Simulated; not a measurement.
# Sc4S4, r2SCAN: a self-consistent calculation at fixed positions

Program: an electronic-structure code (development build), plane waves with its own PAW datasets. The cell is strained, with displaced atoms. It was generated, and needn't be a real material.

## Input

Lengths are in Å, energies in eV and positions fractional. Keys for the starting density, mixing and convergence are left out.

```yaml
crystal:
  lattice:
    - [-2.624341, 2.568379, 5.311317]
    - [2.363748, -2.672852, 5.233257]
    - [2.574706, 2.701277, -0.091266]
  atoms:
    - { symbol: Sc, position: [0.253132, 0.25268, 0.011776] }
    - { symbol: Sc, position: [0.218091, 0.781979, 0.486235] }
    - { symbol: Sc, position: [0.7286, 0.249747, 0.532462] }
    - { symbol: Sc, position: [0.744062, 0.762293, 0.005295] }
    - { symbol: S, position: [0.993786, 0.996896, 0.015845] }
    - { symbol: S, position: [0.003353, 0.497546, 0.500226] }
    - { symbol: S, position: [0.484197, 0.026419, 0.483094] }
    - { symbol: S, position: [0.527082, 0.504043, 0.00706] }
kpoints:
  mp_grid: { grid: [3, 3, 5], shift: [0.0, 0.0, 0.0] }
magnetization:
  spin_polarized: false
scf:
  occupations: { method: tetrahedron }
  lower_state_search: "off"
hamiltonian:
  pseudopotentials: { kind: paw }
  xc: r2scan
basis:
  ecutwfc: 500
```

## Result

- Free energy: -12201.7240 eV per cell, -1525.2155 eV per atom (its zero depends on the PAW datasets)
- Valence electrons: 68
- k-points at the start of the run: 23
- Spin: not polarised

Electrons near each atom are the smooth valence density's integral over a sphere (radii in Å: Sc 1.40, S 1.32). The spheres may overlap, only waves up to 11 Å⁻¹ are summed, and the values aren't ionic charges.

| Atom | Electrons |
|---|---|
| Sc 1 | 9.68 |
| Sc 2 | 9.66 |
| Sc 3 | 9.75 |
| Sc 4 | 9.65 |
| S 5 | 5.64 |
| S 6 | 5.55 |
| S 7 | 5.64 |
| S 8 | 5.58 |

Long-wave Fourier components of the smooth valence density, as the integral over the cell of the density times exp(-iG·r), in electrons:

| h k l | d, Å | Re | Im |
|---|---|---|---|
| 1 0 0 | 6.023 | 0.17 | 0.55 |
| 0 1 0 | 5.895 | 2.37 | -0.89 |
| 1 1 0 | 5.266 | -0.13 | 1.60 |
| 0 0 1 | 3.724 | 0.15 | -0.85 |
| 1 -1 0 | 3.613 | 0.69 | -4.31 |
| 0 1 -1 | 3.250 | -2.57 | 1.35 |
| 2 1 0 | 3.187 | 0.05 | 1.46 |
| 1 0 1 | 3.186 | -3.06 | 0.89 |
| 1 0 -1 | 3.149 | 1.30 | 1.15 |
| 1 2 0 | 3.130 | 1.96 | 1.55 |
| 1 1 -1 | 3.114 | -14.4 | -2.37 |
| 0 1 1 | 3.056 | 0.70 | 0.08 |
| 2 0 0 | 3.012 | -14.1 | -4.76 |
| 1 1 1 | 2.972 | -14.6 | 0.38 |

This state isn't known to be the ground state.
